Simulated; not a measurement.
# Sn2SrV2, a composed functional: a self-consistent calculation at fixed positions

Program: an electronic-structure code (development build), plane waves with its own PAW datasets. The cell is a known structure type with other elements put in, at an estimated volume. It was generated, and needn't be a real material.

## Input

Lengths are in Å, energies in eV and positions fractional. Keys for the starting density, mixing and convergence are left out.

```yaml
crystal:
  lattice:
    - [0.0, 4.30192232, 0.0]
    - [4.30192232, 0.0, 0.0]
    - [2.15096116, 2.15096116, -5.39669431]
  atoms:
    - { symbol: Sn, position: [0.378, 0.378, 0.244] }
    - { symbol: Sn, position: [0.622, 0.622, 0.756] }
    - { symbol: Sr, position: [0.0, 0.0, 0.0] }
    - { symbol: V, position: [0.75, 0.25, 0.5] }
    - { symbol: V, position: [0.25, 0.75, 0.5] }
kpoints:
  mp_grid: { grid: [3, 3, 2], shift: [0, 0, 0] }
magnetization:
  spin_polarized: false
scf:
  occupations: { method: fermi_dirac }
hamiltonian:
  pseudopotentials: { kind: paw }
  xc:
    exchange: pbe
    correlation: pbe
    exx: { coeff: 0.394, omega: 0.262 }
basis:
  ecutwfc: 420
```

## Result

The hybrid ran on the mesh above. Its free energy and density were then corrected to a 5×5×4 mesh, by adding the change that a PBE run showed between the two meshes.

- Free energy: -21428.9116 eV per cell, -4285.7823 eV per atom (its zero depends on the PAW datasets)
- Valence electrons: 64
- k-points at the start of the run: 8
- Spin: not polarised

Electrons near each atom are the smooth valence density's integral over a sphere (radii in Å: Sn 1.40, Sr 1.40, V 1.40). The spheres may overlap, only waves up to 11 Å⁻¹ are summed, and the values aren't ionic charges.

| Atom | Electrons |
|---|---|
| Sn 1 | 12.81 |
| Sn 2 | 12.81 |
| Sr 3 | 8.14 |
| V 4 | 12.25 |
| V 5 | 12.25 |

Long-wave Fourier components of the smooth valence density, as its integral over the cell times exp(-iG·r), in electrons:

| h k l | d, Å | Re | Im |
|---|---|---|---|
| 0 0 1 | 5.397 | -13.9 | 0.00 |
| 0 1 0 | 3.996 | -8.33 | 0.00 |
| 0 1 1 | 3.996 | -8.33 | 0.00 |
| 1 0 0 | 3.996 | -8.33 | 0.00 |
| 1 0 1 | 3.996 | -8.33 | 0.00 |
| 1 1 1 | 3.042 | 4.56 | 0.00 |
| 1 -1 0 | 3.042 | 4.56 | 0.00 |
| 0 1 2 | 2.760 | 14.3 | 0.00 |
| 0 1 -1 | 2.760 | 14.3 | 0.00 |
| 1 0 2 | 2.760 | 14.3 | 0.00 |
| 1 0 -1 | 2.760 | 14.3 | 0.00 |
| 0 0 2 | 2.698 | 4.21 | 0.00 |
| 1 1 0 | 2.650 | 19.4 | 0.00 |
| 1 1 2 | 2.650 | 19.4 | 0.00 |

This state isn't known to be the ground state.
